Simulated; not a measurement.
# Al2Sn6, r2SCANh: a self-consistent calculation at fixed positions

Program: an electronic-structure code (development build), plane waves with its own PAW datasets. The cell is a known structure type with other elements put in, at an estimated volume. It was generated, and needn't be a real material.

## Input

Lengths are in Å, energies in eV and positions fractional. Keys for the starting density, mixing and convergence are left out.

```yaml
crystal:
  lattice:
    - [3.038812, -5.423966, 0.0]
    - [0.0, 3.563232, -5.094811]
    - [3.321212, 5.423966, 0.0]
  atoms:
    - { symbol: Al, position: [0.237, 0.763, 0.711] }
    - { symbol: Al, position: [0.763, 0.237, 0.289] }
    - { symbol: Sn, position: [0.43, 0.0, 0.0] }
    - { symbol: Sn, position: [0.0, 0.43, 0.0] }
    - { symbol: Sn, position: [0.57, 0.57, 0.0] }
    - { symbol: Sn, position: [0.07, 0.5, 0.5] }
    - { symbol: Sn, position: [0.5, 0.07, 0.5] }
    - { symbol: Sn, position: [0.93, 0.93, 0.5] }
kpoints:
  mp_grid: { grid: [2, 2, 2], shift: [0, 0, 0] }
magnetization:
  spin_polarized: false
scf:
  occupations: { method: gaussian, width: 0.041 }
hamiltonian:
  pseudopotentials: { kind: paw }
  xc: r2scanh
basis:
  ecutwfc: 500
```

## Result

The hybrid ran on the mesh above. Its free energy and density were then corrected to a 4×4×4 mesh, by adding the change that an r2SCAN run showed between the two meshes.

- Free energy: -37294.8887 eV per cell, -4661.8611 eV per atom (its zero depends on the PAW datasets)
- Valence electrons: 90
- k-points at the start of the run: 4
- Spin: not polarised

Electrons near each atom are the smooth valence density's integral over a sphere (radii in Å: Al 1.40, Sn 1.40). The spheres may overlap, only waves up to 11 Å⁻¹ are summed, and the values aren't ionic charges.

| Atom | Electrons |
|---|---|
| Al 1 | 4.00 |
| Al 2 | 4.00 |
| Sn 3 | 12.49 |
| Sn 4 | 12.49 |
| Sn 5 | 12.49 |
| Sn 6 | 12.77 |
| Sn 7 | 12.77 |
| Sn 8 | 12.77 |

Long-wave Fourier components of the smooth valence density, as its integral over the cell times exp(-iG·r), in electrons:

| h k l | d, Å | Re | Im |
|---|---|---|---|
| 0 0 1 | 5.250 | -0.96 | 0.00 |
| 0 1 0 | 5.095 | 0.32 | 0.00 |
| 1 0 0 | 5.095 | 0.32 | 0.00 |
| 1 -1 -1 | 5.095 | 0.32 | 0.00 |
| 1 0 -1 | 4.445 | -20.2 | 0.00 |
| 0 1 1 | 4.445 | -20.2 | 0.00 |
| 1 -1 0 | 4.445 | -20.2 | 0.00 |
| 0 1 -1 | 3.178 | -12.5 | 0.00 |
| 1 -1 -2 | 3.178 | -12.5 | 0.00 |
| 1 0 1 | 3.178 | -12.5 | 0.00 |
| 1 1 0 | 3.109 | -18.3 | 0.03 |
| 1 -2 -1 | 3.109 | -18.3 | 0.03 |
| 2 -1 -1 | 3.109 | -18.3 | -0.03 |
| 0 1 2 | 2.719 | 0.37 | 0.00 |

This state isn't known to be the ground state.
